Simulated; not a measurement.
# Ni8P8, a composed functional: a self-consistent calculation at fixed positions

Program: an electronic-structure code (development build), plane waves with its own PAW datasets. The cell matches entry 9014942 of the Crystallography Open Database, at 1.047 times its volume per atom.

## Input

Lengths are in Å, energies in eV and positions fractional. Keys for the starting density, mixing and convergence are left out.

```yaml
crystal:
  lattice:
    - [6.1284636, 0.0, 0.0]
    - [0.0, 4.9429775, 0.0]
    - [0.0, 0.0, 6.98417419]
  atoms:
    - { symbol: Ni, position: [0.1945, 0.0117, 0.3968] }
    - { symbol: Ni, position: [0.3055, 0.9883, 0.8968] }
    - { symbol: Ni, position: [0.6945, 0.4883, 0.6032] }
    - { symbol: Ni, position: [0.8055, 0.5117, 0.1032] }
    - { symbol: Ni, position: [0.8055, 0.9883, 0.6032] }
    - { symbol: Ni, position: [0.6945, 0.0117, 0.1032] }
    - { symbol: Ni, position: [0.3055, 0.5117, 0.3968] }
    - { symbol: Ni, position: [0.1945, 0.4883, 0.8968] }
    - { symbol: P, position: [0.0589, 0.1744, 0.1127] }
    - { symbol: P, position: [0.4411, 0.8256, 0.6127] }
    - { symbol: P, position: [0.5589, 0.3256, 0.8873] }
    - { symbol: P, position: [0.9411, 0.6744, 0.3873] }
    - { symbol: P, position: [0.9411, 0.8256, 0.8873] }
    - { symbol: P, position: [0.5589, 0.1744, 0.3873] }
    - { symbol: P, position: [0.4411, 0.6744, 0.1127] }
    - { symbol: P, position: [0.0589, 0.3256, 0.6127] }
kpoints:
  mp_grid: { grid: [3, 4, 3], shift: [0.0, 0.0, 0.0] }
magnetization:
  spin_polarized: false
scf:
  occupations: { method: tetrahedron }
  lower_state_search: "off"
hamiltonian:
  pseudopotentials: { kind: paw }
  xc: { exchange: { b88: 0.52, pbe: 0.48 }, correlation: pbe }
basis:
  ecutwfc: 420
```

## Result

- Free energy: -52817.3003 eV per cell, -3301.0813 eV per atom (its zero depends on the PAW datasets)
- Valence electrons: 184
- k-points at the start of the run: 12
- Spin: not polarised

Electrons near each atom are the smooth valence density's integral over a sphere (radii in Å: Ni 1.38, P 1.39). The spheres may overlap, only waves up to 11 Å⁻¹ are summed, and the values aren't ionic charges.

| Atom | Electrons |
|---|---|
| Ni 1 | 18.11 |
| Ni 2 | 18.11 |
| Ni 3 | 18.11 |
| Ni 4 | 18.11 |
| Ni 5 | 18.11 |
| Ni 6 | 18.11 |
| Ni 7 | 18.11 |
| Ni 8 | 18.11 |
| P 9 | 4.78 |
| P 10 | 4.78 |
| P 11 | 4.78 |
| P 12 | 4.78 |
| P 13 | 4.78 |
| P 14 | 4.78 |
| P 15 | 4.78 |
| P 16 | 4.78 |

Long-wave Fourier components of the smooth valence density, as its integral over the cell times exp(-iG·r), in electrons:

| h k l | d, Å | Re | Im |
|---|---|---|---|
| 0 0 2 | 3.492 | 34.2 | 0.00 |
| 1 1 1 | 3.370 | -25.6 | 0.00 |
| 1 1 -1 | 3.370 | -25.6 | 0.00 |
| 1 -1 1 | 3.370 | -25.6 | 0.00 |
| 1 -1 -1 | 3.370 | -25.6 | 0.00 |
| 2 0 0 | 3.064 | -73.5 | 0.00 |
| 1 0 2 | 3.034 | 93.8 | 0.00 |
| 1 0 -2 | 3.034 | -93.8 | 0.00 |
| 2 1 0 | 2.604 | -10.4 | 0.00 |
| 2 -1 0 | 2.604 | 10.4 | 0.00 |
| 1 1 2 | 2.586 | -5.14 | 0.00 |
| 1 1 -2 | 2.586 | 5.14 | 0.00 |
| 1 -1 2 | 2.586 | 5.14 | 0.00 |
| 1 -1 -2 | 2.586 | -5.14 | 0.00 |

This state isn't known to be the ground state.
